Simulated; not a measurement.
# Pd2Sb2, r2SCAN with spin-orbit coupling: a self-consistent calculation at fixed positions

Program: an electronic-structure code (development build), plane waves with its own PAW datasets. The cell is a known structure type with other elements put in, at an estimated volume. It was generated, and needn't be a real material.

## Input

Lengths are in Å, energies in eV and positions fractional. Keys for the starting density, mixing and convergence are left out.

```yaml
crystal:
  lattice:
    - [2.039135, 3.531885, 0.0]
    - [-2.039135, 3.531885, 0.0]
    - [0.0, 0.0, 5.417595]
  atoms:
    - { symbol: Pd, position: [0.0, 0.0, 0.0], spin: 1, spin_axis: [0.0, 0.0, 1.0] }
    - { symbol: Pd, position: [0.0, 0.0, 0.5], spin: 1, spin_axis: [0.0, 0.0, 1.0] }
    - { symbol: Sb, position: [0.3333, 0.3334, 0.25] }
    - { symbol: Sb, position: [0.6666, 0.6667, 0.75] }
kpoints:
  mp_grid: { grid: [5, 5, 4], shift: [0.0, 0.0, 0.0] }
magnetization:
  noncollinear: true
  spin_orbit: true
scf:
  occupations: { method: fermi_dirac }
hamiltonian:
  pseudopotentials: { kind: paw_fr }
  xc: r2scan
basis:
  ecutwfc: 500
```

## Result

- Free energy: -26935.1930 eV per cell, -6733.7983 eV per atom (its zero depends on the PAW datasets)
- Energy extrapolated to zero smearing: -26935.1662 eV per cell
- Valence electrons: 66
- k-points at the start of the run: 45
- Spin: spinor wavefunctions, with every site's spin moment under 0.01 μB

Electrons near each atom are the smooth valence density's integral over a sphere (radii in Å: Pd 1.40, Sb 1.40). The spheres may overlap, only waves up to 11 Å⁻¹ are summed, and the values aren't ionic charges.

| Atom | Electrons |
|---|---|
| Pd 1 | 17.56 |
| Pd 2 | 17.56 |
| Sb 3 | 13.19 |
| Sb 4 | 13.19 |

Long-wave Fourier components of the smooth valence density, as its integral over the cell times exp(-iG·r), in electrons:

| h k l | d, Å | Re | Im |
|---|---|---|---|
| 0 1 0 | 3.532 | 16.1 | 0.00 |
| 1 0 0 | 3.532 | 16.1 | 0.00 |
| 1 1 0 | 3.532 | 16.1 | 0.00 |
| 0 1 1 | 2.959 | -15.1 | 0.00 |
| 0 1 -1 | 2.959 | 15.1 | 0.00 |
| 1 0 1 | 2.959 | -15.1 | 0.00 |
| 1 0 -1 | 2.959 | 15.1 | 0.00 |
| 1 1 1 | 2.959 | 15.1 | 0.00 |
| 1 1 -1 | 2.959 | -15.1 | 0.00 |
| 0 0 2 | 2.709 | 5.22 | 0.00 |
| 0 1 2 | 2.149 | 22.8 | 0.00 |
| 0 1 -2 | 2.149 | 22.8 | 0.00 |
| 1 0 2 | 2.149 | 22.8 | 0.00 |
| 1 0 -2 | 2.149 | 22.8 | 0.00 |

This state isn't known to be the ground state.
